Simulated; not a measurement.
# LaS2Cs, a composed functional: a self-consistent calculation at fixed positions

Program: an electronic-structure code (development build), plane waves with its own PAW datasets. The cell is a known structure type with other elements put in, at an estimated volume. It was generated, and needn't be a real material.

## Input

Lengths are in Å, energies in eV and positions fractional. Keys for the starting density, mixing and convergence are left out.

```yaml
crystal:
  lattice:
    - [2.085655, 3.612458, 0.0]
    - [-2.085655, 3.612458, 0.0]
    - [0.0, -2.408305, 7.837472]
  atoms:
    - { symbol: La, position: [0.5, 0.5, 0.5] }
    - { symbol: S, position: [0.2312, 0.2312, 0.6936] }
    - { symbol: S, position: [0.7688, 0.7688, 0.3064] }
    - { symbol: Cs, position: [0.0, 0.0, 0.0] }
kpoints:
  mp_grid: { grid: [5, 5, 3], shift: [0.5, 0.5, 0.0] }
magnetization:
  spin_polarized: false
scf:
  occupations: { method: methfessel_paxton, width: 0.0363 }
  lower_state_search: "off"
hamiltonian:
  pseudopotentials: { kind: paw }
  xc: { exchange: { rpbe: 0.37, slater: 0.63 }, correlation: pbe }
basis:
  ecutwfc: 420
```

## Result

- Free energy: -13385.1327 eV per cell, -3346.2832 eV per atom (its zero depends on the PAW datasets)
- Energy extrapolated to zero smearing: -13385.1327 eV per cell
- Valence electrons: 32
- k-points at the start of the run: 24
- Spin: not polarised

Electrons near each atom are the smooth valence density's integral over a sphere (radii in Å: La 1.40, S 1.32, Cs 1.40). The spheres may overlap, only waves up to 11 Å⁻¹ are summed, and the values aren't ionic charges.

| Atom | Electrons |
|---|---|
| La 1 | 8.23 |
| S 2 | 5.34 |
| S 3 | 5.34 |
| Cs 4 | 6.70 |

Long-wave Fourier components of the smooth valence density, as its integral over the cell times exp(-iG·r), in electrons:

| h k l | d, Å | Re | Im |
|---|---|---|---|
| 0 0 1 | 7.838 | -5.56 | 0.00 |
| 0 0 2 | 3.919 | 4.49 | 0.00 |
| 1 0 0 | 3.571 | -0.26 | 0.00 |
| 0 1 0 | 3.571 | -0.26 | 0.00 |
| 1 1 -1 | 3.571 | -0.26 | 0.00 |
| 1 0 -1 | 3.453 | 2.36 | 0.00 |
| 1 1 0 | 3.453 | 2.36 | 0.00 |
| 0 1 -1 | 3.453 | 2.36 | 0.00 |
| 1 0 1 | 3.078 | 12.3 | 0.00 |
| 0 1 1 | 3.078 | 12.3 | 0.00 |
| 1 1 -2 | 3.078 | 12.3 | 0.00 |
| 0 1 -2 | 2.865 | 1.71 | 0.00 |
| 1 0 -2 | 2.865 | 1.71 | 0.00 |
| 1 1 1 | 2.865 | 1.71 | 0.00 |

This state isn't known to be the ground state.
